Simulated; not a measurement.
# O4Gd2Na2, r2SCAN: a self-consistent calculation at fixed positions

Program: an electronic-structure code (development build), plane waves with its own PAW datasets. The cell is disordered. It was generated, and needn't be a real material.

## Input

Lengths are in Å, energies in eV and positions fractional. Keys for the starting density, mixing and convergence are left out.

```yaml
crystal:
  lattice:
    - [4.685272, 0.124862, -0.427759]
    - [0.426039, 5.852026, -0.255301]
    - [-0.171156, -0.420338, 4.828974]
  atoms:
    - { symbol: O, position: [0.483481, 0.325976, 0.769265] }
    - { symbol: O, position: [0.56546, 0.558287, 0.626201] }
    - { symbol: O, position: [0.299186, 0.145696, 0.051537] }
    - { symbol: O, position: [0.235139, 0.631798, 0.709744] }
    - { symbol: Gd, position: [0.779001, 0.938772, 0.964586] }
    - { symbol: Gd, position: [0.218453, 0.004824, 0.522703] }
    - { symbol: Na, position: [0.949778, 0.410646, 0.885684] }
    - { symbol: Na, position: [0.461083, 0.580167, 0.167287] }
kpoints:
  mp_grid: { grid: [4, 3, 4], shift: [0.5, 0.5, 0.5] }
magnetization:
  spin_polarized: false
scf:
  occupations: { method: gaussian, width: 0.0376 }
  lower_state_search: standard
hamiltonian:
  pseudopotentials: { kind: paw }
  xc: r2scan
basis:
  ecutwfc: 500
```

## Result

- Free energy: -23923.7267 eV per cell, -2990.4658 eV per atom (its zero depends on the PAW datasets)
- Energy extrapolated to zero smearing: -23923.7255 eV per cell
- Valence electrons: 78
- k-points at the start of the run: 24
- Spin: not polarised

Electrons near each atom are the smooth valence density's integral over a sphere (radii in Å: O 0.95, Gd 1.40, Na 1.40). The spheres may overlap, only waves up to 11 Å⁻¹ are summed, and the values aren't ionic charges.

| Atom | Electrons |
|---|---|
| O 1 | 5.53 |
| O 2 | 5.51 |
| O 3 | 5.57 |
| O 4 | 5.55 |
| Gd 5 | 15.89 |
| Gd 6 | 15.90 |
| Na 7 | 8.58 |
| Na 8 | 8.47 |

Long-wave Fourier components of the smooth valence density, as its integral over the cell times exp(-iG·r), in electrons:

| h k l | d, Å | Re | Im |
|---|---|---|---|
| 0 1 0 | 5.799 | 7.18 | 1.48 |
| 0 0 1 | 4.775 | 10.1 | 16.1 |
| 1 0 0 | 4.650 | -6.27 | -8.40 |
| 0 1 -1 | 3.926 | -4.99 | 1.18 |
| 1 1 0 | 3.793 | 5.69 | -4.11 |
| 1 0 -1 | 3.543 | 3.88 | 14.7 |
| 0 1 1 | 3.486 | 0.80 | -6.87 |
| 1 -1 0 | 3.483 | 13.8 | -0.57 |
| 1 1 -1 | 3.258 | -6.27 | 17.6 |
| 1 0 1 | 3.154 | 0.76 | 21.7 |
| 0 2 0 | 2.900 | 23.2 | -0.89 |
| 1 -1 -1 | 2.833 | -1.20 | 23.0 |
| 1 -1 1 | 2.795 | 3.60 | 11.2 |
| 1 1 1 | 2.747 | -13.9 | 14.0 |

This state isn't known to be the ground state.
